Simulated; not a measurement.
# BrAsBi2O4, r2SCANh: a self-consistent calculation at fixed positions

Program: an electronic-structure code (development build), plane waves with its own PAW datasets. The cell is a known structure type with other elements put in, at an estimated volume. It was generated, and needn't be a real material.

## Input

Lengths are in Å, energies in eV and positions fractional. Keys for the starting density, mixing and convergence are left out.

```yaml
crystal:
  lattice:
    - [3.845772, 0.0, 0.0]
    - [0.0, 3.845772, 0.0]
    - [0.0, 0.0, 9.046675]
  atoms:
    - { symbol: Br, position: [0.0, 0.0, 0.5] }
    - { symbol: As, position: [0.0, 0.0, 0.0] }
    - { symbol: Bi, position: [0.5, 0.5, 0.7256] }
    - { symbol: Bi, position: [0.5, 0.5, 0.2744] }
    - { symbol: O, position: [0.5, 0.0, 0.841] }
    - { symbol: O, position: [0.0, 0.5, 0.841] }
    - { symbol: O, position: [0.5, 0.0, 0.159] }
    - { symbol: O, position: [0.0, 0.5, 0.159] }
kpoints:
  mp_grid: { grid: [3, 3, 1], shift: [0, 0, 0] }
magnetization:
  spin_polarized: false
scf:
  occupations: { method: fermi_dirac, width: 0.0386 }
hamiltonian:
  pseudopotentials: { kind: paw }
  xc: r2scanh
basis:
  ecutwfc: 500
```

## Result

The hybrid ran on the mesh above. Its free energy and density were then corrected to a 5×5×2 mesh, by adding the change that an r2SCAN run showed between the two meshes.

- Free energy: -34747.6088 eV per cell, -4343.4511 eV per atom (its zero depends on the PAW datasets)
- Valence electrons: 76
- k-points at the start of the run: 3
- Spin: not polarised

Electrons near each atom are the smooth valence density's integral over a sphere (radii in Å: Br 1.40, As 1.40, Bi 1.40, O 0.95). The spheres may overlap, only waves up to 11 Å⁻¹ are summed, and the values aren't ionic charges.

| Atom | Electrons |
|---|---|
| Br 1 | 6.13 |
| As 2 | 13.30 |
| Bi 3 | 12.79 |
| Bi 4 | 12.79 |
| O 5 | 5.68 |
| O 6 | 5.68 |
| O 7 | 5.68 |
| O 8 | 5.68 |

Long-wave Fourier components of the smooth valence density, as its integral over the cell times exp(-iG·r), in electrons:

| h k l | d, Å | Re | Im |
|---|---|---|---|
| 0 0 1 | 9.047 | 16.2 | 0.00 |
| 0 0 2 | 4.523 | -12.6 | 0.00 |
| 0 1 0 | 3.846 | -3.98 | 0.00 |
| 1 0 0 | 3.846 | -3.98 | 0.00 |
| 0 1 1 | 3.539 | 9.96 | 0.00 |
| 0 1 -1 | 3.539 | 9.96 | 0.00 |
| 1 0 1 | 3.539 | 9.96 | 0.00 |
| 1 0 -1 | 3.539 | 9.96 | 0.00 |
| 0 0 3 | 3.016 | -3.89 | 0.00 |
| 0 1 2 | 2.930 | 27.0 | 0.00 |
| 0 1 -2 | 2.930 | 27.0 | 0.00 |
| 1 0 2 | 2.930 | 27.0 | 0.00 |
| 1 0 -2 | 2.930 | 27.0 | 0.00 |
| 1 1 0 | 2.719 | 8.74 | 0.00 |

This state isn't known to be the ground state.
